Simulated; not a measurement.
# TeIO2, r2SCANh: a self-consistent calculation at fixed positions

Program: an electronic-structure code (development build), plane waves with its own PAW datasets. The system is an isolated atom, molecule or cluster in a periodic box.

## Input

Lengths are in Å, energies in eV and positions fractional. Keys for the starting density, mixing and convergence are left out.

```yaml
crystal:
  lattice:
    - [13.991254, 0.0, 0.0]
    - [0.0, 13.991254, 0.0]
    - [0.0, 0.0, 13.991254]
  atoms:
    - { symbol: Te, position: [0.5, 0.5, 0.5], spin: 0.25 }
    - { symbol: I, position: [0.675310758, 0.5, 0.572020607], spin: 0.25 }
    - { symbol: O, position: [0.442303604, 0.59993309, 0.547405299], spin: 0.25 }
    - { symbol: O, position: [0.442303604, 0.40006691, 0.547405299], spin: 0.25 }
kpoints:
  mp_grid: { grid: [1, 1, 1], shift: [0, 0, 0] }
magnetization:
  spin_polarized: true
scf:
  occupations: { method: fermi_dirac, width: 0.0472 }
hamiltonian:
  pseudopotentials: { kind: paw }
  xc: r2scanh
basis:
  ecutwfc: 500
```

## Result

- Free energy: -15654.1149 eV per cell, -3913.5287 eV per atom (its zero depends on the PAW datasets)
- Valence electrons: 45
- k-points at the start of the run: 1
- Spin: collinear
- Total spin moment of the cell: about 1.0 μB

Electrons near each atom are the smooth valence density's integral over a sphere (radii in Å: Te 1.40, I 1.40, O 0.95). The spheres may overlap, only waves up to 11 Å⁻¹ are summed, and the values aren't ionic charges. The spin moments are the program's own, from other spheres that don't overlap.

| Atom | Electrons | Spin moment, μB |
|---|---|---|
| Te 1 | 15.07 | 0.02 |
| I 2 | 15.08 | 0.12 |
| O 3 | 5.69 | 0.27 |
| O 4 | 5.69 | 0.27 |

Long-wave Fourier components of the smooth valence density, as its integral over the cell times exp(-iG·r), in electrons:

| h k l | d, Å | Re | Im |
|---|---|---|---|
| 0 0 1 | 13.991 | -41.7 | 10.9 |
| 0 1 0 | 13.991 | -41.4 | 0.00 |
| 1 0 0 | 13.991 | -34.0 | 10.3 |
| 0 1 1 | 9.893 | 38.4 | -9.91 |
| 0 1 -1 | 9.893 | 38.4 | 9.91 |
| 1 0 1 | 9.893 | 27.0 | -15.3 |
| 1 0 -1 | 9.893 | 36.9 | -2.17 |
| 1 1 0 | 9.893 | 31.0 | -10.8 |
| 1 -1 0 | 9.893 | 31.0 | -10.8 |
| 1 1 1 | 8.078 | -24.1 | 15.0 |
| 1 1 -1 | 8.078 | -34.2 | 3.46 |
| 1 -1 1 | 8.078 | -24.1 | 15.0 |
| 1 -1 -1 | 8.078 | -34.2 | 3.46 |
| 0 0 2 | 6.996 | 33.0 | -18.6 |

This state isn't known to be the ground state.
